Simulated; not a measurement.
# Cr3B4, PBE: a self-consistent calculation at fixed positions

Program: an electronic-structure code (development build), plane waves with its own PAW datasets. The cell is disordered. It was generated, and needn't be a real material.

## Input

Lengths are in Å, energies in eV and positions fractional. Keys for the starting density, mixing and convergence are left out.

```yaml
crystal:
  lattice:
    - [3.843193, -0.979887, -0.452682]
    - [-0.345996, 4.205079, 0.377908]
    - [0.072517, -0.36204, 3.634207]
  atoms:
    - { symbol: Cr, position: [0.570038, 0.915325, 0.992543], spin: 3.0 }
    - { symbol: Cr, position: [0.419288, 0.360036, 0.289109], spin: 3.0 }
    - { symbol: B, position: [0.187056, 0.576647, 0.660687] }
    - { symbol: B, position: [0.092462, 0.618019, 0.106201] }
    - { symbol: Cr, position: [0.111452, 0.093123, 0.766769], spin: 3.0 }
    - { symbol: B, position: [0.867831, 0.704124, 0.443686] }
    - { symbol: B, position: [0.891563, 0.275564, 0.343505] }
kpoints:
  mp_grid: { grid: [5, 5, 5], shift: [0.0, 0.0, 0.0] }
magnetization:
  spin_polarized: true
scf:
  occupations: { method: tetrahedron }
hamiltonian:
  pseudopotentials: { kind: paw }
  xc: pbe
basis:
  ecutwfc: 420
```

## Result

- Free energy: -10751.6510 eV per cell, -1535.9501 eV per atom (its zero depends on the PAW datasets)
- Valence electrons: 54
- k-points at the start of the run: 63
- Spin: collinear, with every site's spin moment under 0.01 μB

Electrons near each atom are the smooth valence density's integral over a sphere (radii in Å: Cr 1.40, B 1.15). The spheres may overlap, only waves up to 11 Å⁻¹ are summed, and the values aren't ionic charges.

| Atom | Electrons |
|---|---|
| Cr 1 | 14.40 |
| Cr 2 | 14.81 |
| B 3 | 3.71 |
| B 4 | 3.65 |
| Cr 5 | 14.77 |
| B 6 | 3.61 |
| B 7 | 3.73 |

Long-wave Fourier components of the smooth valence density, as its integral over the cell times exp(-iG·r), in electrons:

| h k l | d, Å | Re | Im |
|---|---|---|---|
| 0 1 0 | 3.993 | 7.61 | -6.85 |
| 1 0 0 | 3.754 | -5.98 | -7.78 |
| 0 0 1 | 3.642 | 6.80 | -0.97 |
| 1 -1 0 | 3.349 | 10.5 | 3.98 |
| 0 1 -1 | 2.741 | 12.7 | -7.55 |
| 1 0 -1 | 2.721 | -9.00 | -9.61 |
| 0 1 1 | 2.643 | 7.36 | 18.1 |
| 1 0 1 | 2.518 | -3.17 | 14.7 |
| 1 -1 -1 | 2.514 | -3.56 | 6.46 |
| 1 -1 1 | 2.419 | -8.51 | 8.03 |
| 1 1 0 | 2.368 | -4.56 | 0.79 |
| 1 -2 0 | 2.073 | 3.54 | 16.1 |
| 1 1 -1 | 2.053 | -19.1 | -3.19 |
| 0 2 0 | 1.996 | 3.90 | 5.03 |

This state isn't known to be the ground state.
